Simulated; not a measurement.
# N6Th3Li6, PBE: a self-consistent calculation at fixed positions

Program: an electronic-structure code (development build), plane waves with its own PAW datasets. The cell is disordered. It was generated, and needn't be a real material.

## Input

Lengths are in Å, energies in eV and positions fractional. Keys for the starting density, mixing and convergence are left out.

```yaml
crystal:
  lattice:
    - [6.546028, -0.863593, 0.433293]
    - [0.558656, 5.860044, -0.650206]
    - [0.242726, -0.4502, 5.781357]
  atoms:
    - { symbol: "N", position: [0.00287, 0.352941, 0.25069] }
    - { symbol: "N", position: [0.178477, 0.729253, 0.004838] }
    - { symbol: "N", position: [0.031524, 0.170125, 0.444617] }
    - { symbol: "N", position: [0.783789, 0.2776, 0.119123] }
    - { symbol: "N", position: [0.748112, 0.222826, 0.58249] }
    - { symbol: "N", position: [0.737946, 0.963271, 0.388639] }
    - { symbol: Th, position: [0.580321, 0.607851, 0.754261] }
    - { symbol: Th, position: [0.435836, 0.189431, 0.324803] }
    - { symbol: Th, position: [0.203697, 0.700325, 0.438875] }
    - { symbol: Li, position: [0.977288, 0.419514, 0.744172] }
    - { symbol: Li, position: [0.969107, 0.988491, 0.118878] }
    - { symbol: Li, position: [0.470949, 0.083557, 0.804472] }
    - { symbol: Li, position: [0.881453, 0.97482, 0.722613] }
    - { symbol: Li, position: [0.23946, 0.385706, 0.990347] }
    - { symbol: Li, position: [0.644097, 0.613749, 0.241943] }
kpoints:
  mp_grid: { grid: [3, 3, 3], shift: [0.5, 0.0, 0.0] }
magnetization:
  spin_polarized: false
scf:
  occupations: { method: fermi_dirac }
  lower_state_search: "off"
hamiltonian:
  pseudopotentials: { kind: paw }
  xc: pbe
basis:
  ecutwfc: 420
```

## Result

- Free energy: -43226.0593 eV per cell, -2881.7373 eV per atom (its zero depends on the PAW datasets)
- Energy extrapolated to zero smearing: -43225.9319 eV per cell
- Valence electrons: 84
- k-points at the start of the run: 14
- Spin: not polarised

Electrons near each atom are the smooth valence density's integral over a sphere (radii in Å: N 1.02, Th 1.40, Li 1.40). The spheres may overlap, only waves up to 11 Å⁻¹ are summed, and the values aren't ionic charges.

| Atom | Electrons |
|---|---|
| N 1 | 4.66 |
| N 2 | 4.53 |
| N 3 | 4.62 |
| N 4 | 4.58 |
| N 5 | 4.65 |
| N 6 | 4.58 |
| Th 7 | 8.59 |
| Th 8 | 8.65 |
| Th 9 | 8.60 |
| Li 10 | 3.07 |
| Li 11 | 3.39 |
| Li 12 | 2.87 |
| Li 13 | 3.02 |
| Li 14 | 3.27 |
| Li 15 | 3.03 |

Long-wave Fourier components of the smooth valence density, as its integral over the cell times exp(-iG·r), in electrons:

| h k l | d, Å | Re | Im |
|---|---|---|---|
| 1 0 0 | 6.570 | 0.81 | 2.14 |
| 0 1 0 | 5.822 | -1.86 | -7.28 |
| 0 0 1 | 5.672 | -10.4 | -8.98 |
| 1 0 1 | 4.550 | -3.96 | -7.16 |
| 0 1 -1 | 4.482 | 2.71 | 7.48 |
| 1 -1 0 | 4.406 | -7.47 | 6.87 |
| 1 1 0 | 4.310 | 10.4 | 2.00 |
| 1 0 -1 | 4.076 | 4.37 | 3.01 |
| 1 -1 1 | 3.897 | 0.72 | 0.63 |
| 0 1 1 | 3.742 | -12.4 | -0.61 |
| 1 1 -1 | 3.534 | -3.66 | -3.53 |
| 1 1 1 | 3.337 | 2.38 | 0.54 |
| 2 0 0 | 3.285 | -0.83 | -4.64 |
| 1 -1 -1 | 3.172 | -0.20 | -6.32 |

This state isn't known to be the ground state.
